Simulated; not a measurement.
# Ge2Ag2Ca, PBE: a self-consistent calculation at fixed positions

Program: an electronic-structure code (development build), plane waves with its own PAW datasets. The cell is a known structure type with other elements put in, then strained and with its atoms displaced. It was generated, and needn't be a real material.

## Input

Lengths are in Å, energies in eV and positions fractional. Keys for the starting density, mixing and convergence are left out.

```yaml
crystal:
  lattice:
    - [0.037438, 4.394971, -0.1124]
    - [4.343685, 0.037438, -0.050967]
    - [2.252696, 2.353232, -5.416553]
  atoms:
    - { symbol: Ge, position: [0.380348, 0.380666, 0.23072] }
    - { symbol: Ge, position: [0.651563, 0.612997, 0.770303] }
    - { symbol: Ag, position: [0.710706, 0.222124, 0.518974] }
    - { symbol: Ag, position: [0.22193, 0.736555, 0.532055] }
    - { symbol: Ca, position: [0.985104, 0.985677, 0.007339] }
kpoints:
  mp_grid: { grid: [5, 5, 4], shift: [0.5, 0.0, 0.5] }
magnetization:
  spin_polarized: false
scf:
  occupations: { method: fermi_dirac }
  lower_state_search: "off"
hamiltonian:
  pseudopotentials: { kind: paw }
  xc: pbe
basis:
  ecutwfc: 420
```

## Result

- Free energy: -25589.0281 eV per cell, -5117.8056 eV per atom (its zero depends on the PAW datasets)
- Energy extrapolated to zero smearing: -25588.9969 eV per cell
- Valence electrons: 76
- k-points at the start of the run: 50
- Spin: not polarised

Electrons near each atom are the smooth valence density's integral over a sphere (radii in Å: Ge 1.40, Ag 1.40, Ca 1.40). The spheres may overlap, only waves up to 11 Å⁻¹ are summed, and the values aren't ionic charges.

| Atom | Electrons |
|---|---|
| Ge 1 | 12.99 |
| Ge 2 | 13.22 |
| Ag 3 | 18.22 |
| Ag 4 | 18.24 |
| Ca 5 | 8.40 |

Long-wave Fourier components of the smooth valence density, as its integral over the cell times exp(-iG·r), in electrons:

| h k l | d, Å | Re | Im |
|---|---|---|---|
| 0 0 1 | 5.329 | -21.6 | 4.89 |
| 1 0 1 | 4.134 | -9.32 | 2.38 |
| 0 1 1 | 4.054 | -12.6 | 0.11 |
| 0 1 0 | 3.990 | -8.44 | 0.45 |
| 1 0 0 | 3.988 | -8.80 | 1.88 |
| 1 1 1 | 3.113 | -0.14 | -5.50 |
| 1 -1 0 | 3.062 | -0.62 | -4.42 |
| 1 0 2 | 2.833 | 10.9 | -0.58 |
| 0 1 2 | 2.781 | 18.5 | -0.46 |
| 1 1 2 | 2.751 | 33.1 | 0.57 |
| 0 1 -1 | 2.719 | 15.3 | 0.91 |
| 1 0 -1 | 2.695 | 16.8 | -0.52 |
| 1 -1 1 | 2.678 | 32.3 | -2.55 |
| 0 0 2 | 2.664 | 9.19 | -7.56 |

This state isn't known to be the ground state.
